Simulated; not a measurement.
# P2O4, a composed functional: a self-consistent calculation at fixed positions

Program: an electronic-structure code (development build), plane waves with its own PAW datasets. The cell is a known structure type with other elements put in, at an estimated volume. It was generated, and needn't be a real material.

## Input

Lengths are in Å, energies in eV and positions fractional. Keys for the starting density, mixing and convergence are left out.

```yaml
crystal:
  lattice:
    - [0.0, 4.021915, 0.0]
    - [4.021915, 0.0, 0.0]
    - [2.010957, 2.010957, -3.350878]
  atoms:
    - { symbol: P, position: [0.0, 0.0, 0.0] }
    - { symbol: P, position: [0.75, 0.25, 0.5] }
    - { symbol: O, position: [0.375, 0.339, 0.75] }
    - { symbol: O, position: [0.661, 0.125, 0.25] }
    - { symbol: O, position: [0.875, 0.911, 0.75] }
    - { symbol: O, position: [0.089, 0.625, 0.25] }
kpoints:
  mp_grid: { grid: [5, 5, 5], shift: [0.0, 0.0, 0.0] }
magnetization:
  spin_polarized: false
scf:
  occupations: { method: fermi_dirac }
  lower_state_search: "off"
hamiltonian:
  pseudopotentials: { kind: paw }
  xc: { exchange: rpbe, correlation: pbe }
basis:
  ecutwfc: 420
```

## Result

- Free energy: -3786.4316 eV per cell, -631.0719 eV per atom (its zero depends on the PAW datasets)
- Energy extrapolated to zero smearing: -3786.4008 eV per cell
- Valence electrons: 34
- k-points at the start of the run: 18
- Spin: not polarised

Electrons near each atom are the smooth valence density's integral over a sphere (radii in Å: P 1.39, O 0.95). The spheres may overlap, only waves up to 11 Å⁻¹ are summed, and the values aren't ionic charges.

| Atom | Electrons |
|---|---|
| P 1 | 9.48 |
| P 2 | 9.48 |
| O 3 | 6.09 |
| O 4 | 6.09 |
| O 5 | 6.09 |
| O 6 | 6.09 |

Long-wave Fourier components of the smooth valence density, as its integral over the cell times exp(-iG·r), in electrons:

| h k l | d, Å | Re | Im |
|---|---|---|---|
| 0 1 0 | 3.449 | 3.54 | -3.54 |
| 0 1 1 | 3.449 | 3.54 | 3.54 |
| 1 0 0 | 3.449 | 3.54 | 3.54 |
| 1 0 1 | 3.449 | 3.54 | -3.54 |
| 1 1 0 | 2.168 | 1.18 | 13.1 |
| 1 1 2 | 2.168 | 1.18 | -13.1 |
| 1 -1 1 | 2.168 | 1.18 | 13.1 |
| 1 -1 -1 | 2.168 | 1.18 | -13.1 |
| 0 2 1 | 2.011 | -11.1 | 0.00 |
| 2 0 1 | 2.011 | -11.1 | 0.00 |
| 0 1 2 | 1.953 | -0.72 | 0.72 |
| 0 1 -1 | 1.953 | -0.72 | -0.72 |
| 1 0 2 | 1.953 | -0.72 | -0.72 |
| 1 0 -1 | 1.953 | -0.72 | 0.72 |

This state isn't known to be the ground state.
